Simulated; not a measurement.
# La2O10Ge2Ta2, a composed functional: a self-consistent calculation at fixed positions

Program: an electronic-structure code (development build), plane waves with its own PAW datasets. The cell is a known structure type with other elements put in, then strained and with its atoms displaced. It was generated, and needn't be a real material.

## Input

Lengths are in Å, energies in eV and positions fractional. Keys for the starting density, mixing and convergence are left out.

```yaml
crystal:
  lattice:
    - [3.734235, 4.433758, -0.055706]
    - [3.895218, -4.557312, 0.175004]
    - [3.347286, 0.118156, -6.930366]
  atoms:
    - { symbol: La, position: [0.321068, 0.672157, 0.256387] }
    - { symbol: La, position: [0.68185, 0.317435, 0.749202] }
    - { symbol: O, position: [0.063358, 0.940433, 0.247351] }
    - { symbol: O, position: [0.933296, 0.066751, 0.746722] }
    - { symbol: Ge, position: [0.310182, 0.674979, 0.755938] }
    - { symbol: Ge, position: [0.679591, 0.323007, 0.249825] }
    - { symbol: O, position: [0.646887, 0.739909, 0.585744] }
    - { symbol: O, position: [0.26246, 0.354996, 0.902098] }
    - { symbol: O, position: [0.350442, 0.262113, 0.406137] }
    - { symbol: O, position: [0.735695, 0.64288, 0.093164] }
    - { symbol: Ta, position: [0.992776, 0.001939, 0.000532] }
    - { symbol: Ta, position: [0.002969, 0.000733, 0.497194] }
    - { symbol: O, position: [0.296937, 0.891614, 0.893418] }
    - { symbol: O, position: [0.107008, 0.707313, 0.615891] }
    - { symbol: O, position: [0.696224, 0.098715, 0.110986] }
    - { symbol: O, position: [0.895926, 0.289388, 0.389195] }
kpoints:
  mp_grid: { grid: [4, 3, 3], shift: [0.5, 0.0, 0.0] }
magnetization:
  spin_polarized: false
scf:
  occupations: { method: fermi_dirac, width: 0.1139 }
  lower_state_search: "off"
hamiltonian:
  pseudopotentials: { kind: paw }
  xc:
    exchange: { pbe: { weight: 1.0, kappa: 1.284, mu: 0.1199 } }
    correlation: { pbe: { weight: 1.0, beta: 0.0443 } }
basis:
  ecutwfc: 420
```

## Result

- Free energy: -46062.6491 eV per cell, -2878.9156 eV per atom (its zero depends on the PAW datasets)
- Energy extrapolated to zero smearing: -46062.4661 eV per cell
- Valence electrons: 136
- k-points at the start of the run: 18
- Spin: not polarised

Electrons near each atom are the smooth valence density's integral over a sphere (radii in Å: La 1.40, O 0.95, Ge 1.40, Ta 1.40). The spheres may overlap, only waves up to 11 Å⁻¹ are summed, and the values aren't ionic charges.

| Atom | Electrons |
|---|---|
| La 1 | 8.19 |
| La 2 | 8.21 |
| O 3 | 5.77 |
| O 4 | 5.79 |
| Ge 5 | 13.97 |
| Ge 6 | 13.89 |
| O 7 | 5.63 |
| O 8 | 5.64 |
| O 9 | 5.69 |
| O 10 | 5.64 |
| Ta 11 | 11.64 |
| Ta 12 | 11.65 |
| O 13 | 5.72 |
| O 14 | 5.73 |
| O 15 | 5.74 |
| O 16 | 5.72 |

Long-wave Fourier components of the smooth valence density, as its integral over the cell times exp(-iG·r), in electrons:

| h k l | d, Å | Re | Im |
|---|---|---|---|
| 0 0 1 | 6.975 | 0.07 | -0.35 |
| 0 1 0 | 5.622 | 11.4 | -0.50 |
| 1 0 0 | 5.345 | 12.0 | -0.05 |
| 0 1 1 | 5.250 | -12.0 | 0.12 |
| 1 0 1 | 5.237 | 12.0 | 1.17 |
| 1 -1 0 | 4.489 | 3.53 | 0.99 |
| 1 -1 1 | 3.864 | -14.3 | -1.28 |
| 0 1 -1 | 3.832 | 19.8 | 0.79 |
| 1 1 1 | 3.801 | -1.52 | 0.72 |
| 1 -1 -1 | 3.692 | 12.9 | 1.54 |
| 1 0 -1 | 3.660 | -21.0 | -0.71 |
| 1 0 2 | 3.557 | 37.3 | 0.46 |
| 0 1 2 | 3.491 | 36.7 | 0.09 |
| 0 0 2 | 3.488 | -14.3 | 1.17 |

This state isn't known to be the ground state.
